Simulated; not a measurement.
# Ni4I8, PBE +U: a self-consistent calculation at fixed positions

Program: an electronic-structure code (development build), plane waves with its own PAW datasets. The cell is a crystal's, with a point defect. It was generated, and needn't be a real material.

## Input

Lengths are in Å, energies in eV and positions fractional. Keys for the starting density, mixing and convergence are left out.

```yaml
crystal:
  lattice:
    - [7.748803, -0.000543, 0.000653]
    - [-3.874872, 6.732525, -0.00384]
    - [1.937671, 1.118499, 6.526843]
  symmetry: { detect: false, time_reversal: true }
  atoms:
    - { symbol: Ni, position: [0.021298, 0.000572, 0.985291], spin: 2.0 }
    - { symbol: Ni, position: [0.988842, 0.482495, 0.002836], spin: 2.0 }
    - { symbol: Ni, position: [0.50483, 0.990394, 0.999225], spin: 2.0 }
    - { symbol: I, position: [0.492534, 0.488272, 0.014499] }
    - { symbol: I, position: [0.25471, 0.362525, 0.75066] }
    - { symbol: I, position: [0.231885, 0.85681, 0.753479] }
    - { symbol: I, position: [0.753239, 0.369398, 0.752661] }
    - { symbol: I, position: [0.737414, 0.880079, 0.749028] }
    - { symbol: I, position: [0.261684, 0.132444, 0.255858] }
    - { symbol: I, position: [0.239489, 0.632671, 0.255275] }
    - { symbol: Ni, position: [0.761566, 0.137185, 0.243764], spin: 2.0 }
    - { symbol: I, position: [0.727742, 0.618425, 0.260002] }
kpoints:
  mp_grid: { grid: [3, 3, 3], shift: [0.5, 0.0, 0.5] }
magnetization:
  spin_polarized: true
scf:
  occupations: { method: fermi_dirac }
  lower_state_search: "off"
hamiltonian:
  pseudopotentials: { kind: paw }
  xc: pbe
  hubbard:
    projectors: atomic
    sites:
      - { l: d, u: 2.24, j: 0.74, site: 0 }
      - { l: d, u: 2.24, j: 0.74, site: 1 }
      - { l: d, u: 2.24, j: 0.74, site: 2 }
      - { l: d, u: 2.24, j: 0.74, site: 10 }
total_charge: 1
basis:
  ecutwfc: 420
```

## Result

- Free energy: -83462.6513 eV per cell, -6955.2209 eV per atom (its zero depends on the PAW datasets)
- Energy extrapolated to zero smearing: -83462.5570 eV per cell
- Valence electrons: 207
- k-points at the start of the run: 14
- Spin: collinear

Electrons near each atom are the smooth valence density's integral over a sphere (radii in Å: Ni 1.38, I 1.40). The spheres may overlap, only waves up to 11 Å⁻¹ are summed, and the values aren't ionic charges. The spin moments are the program's own, from other spheres that don't overlap.

| Atom | Electrons | Spin moment, μB |
|---|---|---|
| Ni 1 | 17.18 | 1.11 |
| Ni 2 | 17.18 | 1.12 |
| Ni 3 | 17.23 | 1.06 |
| I 4 | 15.17 | -0.02 |
| I 5 | 15.06 | 0.08 |
| I 6 | 15.10 | 0.07 |
| I 7 | 15.06 | 0.06 |
| I 8 | 15.06 | 0.07 |
| I 9 | 15.06 | 0.06 |
| I 10 | 15.06 | 0.06 |
| Ni 11 | 16.89 | 1.15 |
| I 12 | 15.05 | 0.06 |

Long-wave Fourier components of the smooth valence density, as its integral over the cell times exp(-iG·r), in electrons:

| h k l | d, Å | Re | Im |
|---|---|---|---|
| 0 1 0 | 6.636 | 2.37 | -4.87 |
| 1 -1 0 | 6.619 | -4.69 | 0.90 |
| 0 0 1 | 6.527 | 64.2 | -1.65 |
| 1 0 0 | 6.353 | 1.32 | 0.51 |
| 1 0 1 | 5.537 | 4.45 | 3.07 |
| 0 1 1 | 5.103 | 0.86 | 0.16 |
| 1 -1 1 | 5.100 | -3.23 | 2.19 |
| 0 1 -1 | 4.305 | 6.77 | -5.47 |
| 1 -1 -1 | 4.297 | -5.73 | -1.69 |
| 1 0 -1 | 3.957 | 0.19 | -3.59 |
| 1 -2 0 | 3.884 | 0.10 | 3.91 |
| 1 1 0 | 3.723 | 2.12 | -2.11 |
| 1 1 1 | 3.721 | -2.66 | -5.62 |
| 2 -1 1 | 3.714 | 9.13 | -1.61 |

This state isn't known to be the ground state.
